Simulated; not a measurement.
# La2Al2O6, HSE06: a self-consistent calculation at fixed positions

Program: an electronic-structure code (development build), plane waves with its own PAW datasets. The cell matches entry 1508503 of the Crystallography Open Database, at 1.010 times its volume per atom.

## Input

Lengths are in Å, energies in eV and positions fractional. Keys for the starting density, mixing and convergence are left out.

```yaml
crystal:
  lattice:
    - [2.701974, 1.559986, 4.411224]
    - [-2.701974, 1.559986, 4.411224]
    - [0.0, -3.119981, 4.411224]
  atoms:
    - { symbol: La, position: [0.25, 0.25, 0.25] }
    - { symbol: La, position: [0.75, 0.75, 0.75] }
    - { symbol: Al, position: [0.0, 0.0, 0.0] }
    - { symbol: Al, position: [0.5, 0.5, 0.5] }
    - { symbol: O, position: [0.7616, 0.7384, 0.25] }
    - { symbol: O, position: [0.25, 0.7616, 0.7384] }
    - { symbol: O, position: [0.7384, 0.25, 0.7616] }
    - { symbol: O, position: [0.2384, 0.2616, 0.75] }
    - { symbol: O, position: [0.75, 0.2384, 0.2616] }
    - { symbol: O, position: [0.2616, 0.75, 0.2384] }
kpoints:
  mp_grid: { grid: [2, 2, 2], shift: [0, 0, 0] }
magnetization:
  spin_polarized: false
scf:
  occupations: { method: fermi_dirac }
hamiltonian:
  pseudopotentials: { kind: paw }
  xc: hse06
basis:
  ecutwfc: 420
```

## Result

The hybrid ran on the mesh above. Its free energy and density were then corrected to a 4×4×4 mesh, by adding the change that a PBE run showed between the two meshes.

- Free energy: -17007.0969 eV per cell, -1700.7097 eV per atom (its zero depends on the PAW datasets)
- Valence electrons: 64
- k-points at the start of the run: 4
- Spin: not polarised

Electrons near each atom are the smooth valence density's integral over a sphere (radii in Å: La 1.40, Al 1.40, O 0.95). The spheres may overlap, only waves up to 11 Å⁻¹ are summed, and the values aren't ionic charges.

| Atom | Electrons |
|---|---|
| La 1 | 8.07 |
| La 2 | 8.07 |
| Al 3 | 3.85 |
| Al 4 | 3.85 |
| O 5 | 5.82 |
| O 6 | 5.82 |
| O 7 | 5.82 |
| O 8 | 5.82 |
| O 9 | 5.82 |
| O 10 | 5.82 |

Long-wave Fourier components of the smooth valence density, as its integral over the cell times exp(-iG·r), in electrons:

| h k l | d, Å | Re | Im |
|---|---|---|---|
| 1 1 0 | 3.821 | 1.02 | 0.00 |
| 0 1 1 | 3.821 | 1.02 | 0.00 |
| 1 0 1 | 3.821 | 1.02 | 0.00 |
| 0 1 -1 | 2.702 | -1.48 | 0.00 |
| 1 0 -1 | 2.702 | -1.48 | 0.00 |
| 1 -1 0 | 2.702 | -1.48 | 0.00 |
| 1 2 1 | 2.701 | -1.39 | 0.00 |
| 1 1 2 | 2.701 | -1.39 | 0.00 |
| 2 1 1 | 2.701 | -1.39 | 0.00 |
| 0 1 2 | 2.304 | 2.15 | 0.00 |
| 0 2 1 | 2.304 | -2.15 | 0.00 |
| 1 2 0 | 2.304 | 2.15 | 0.00 |
| 2 0 1 | 2.304 | 2.15 | 0.00 |
| 2 1 0 | 2.304 | -2.15 | 0.00 |

This state isn't known to be the ground state.
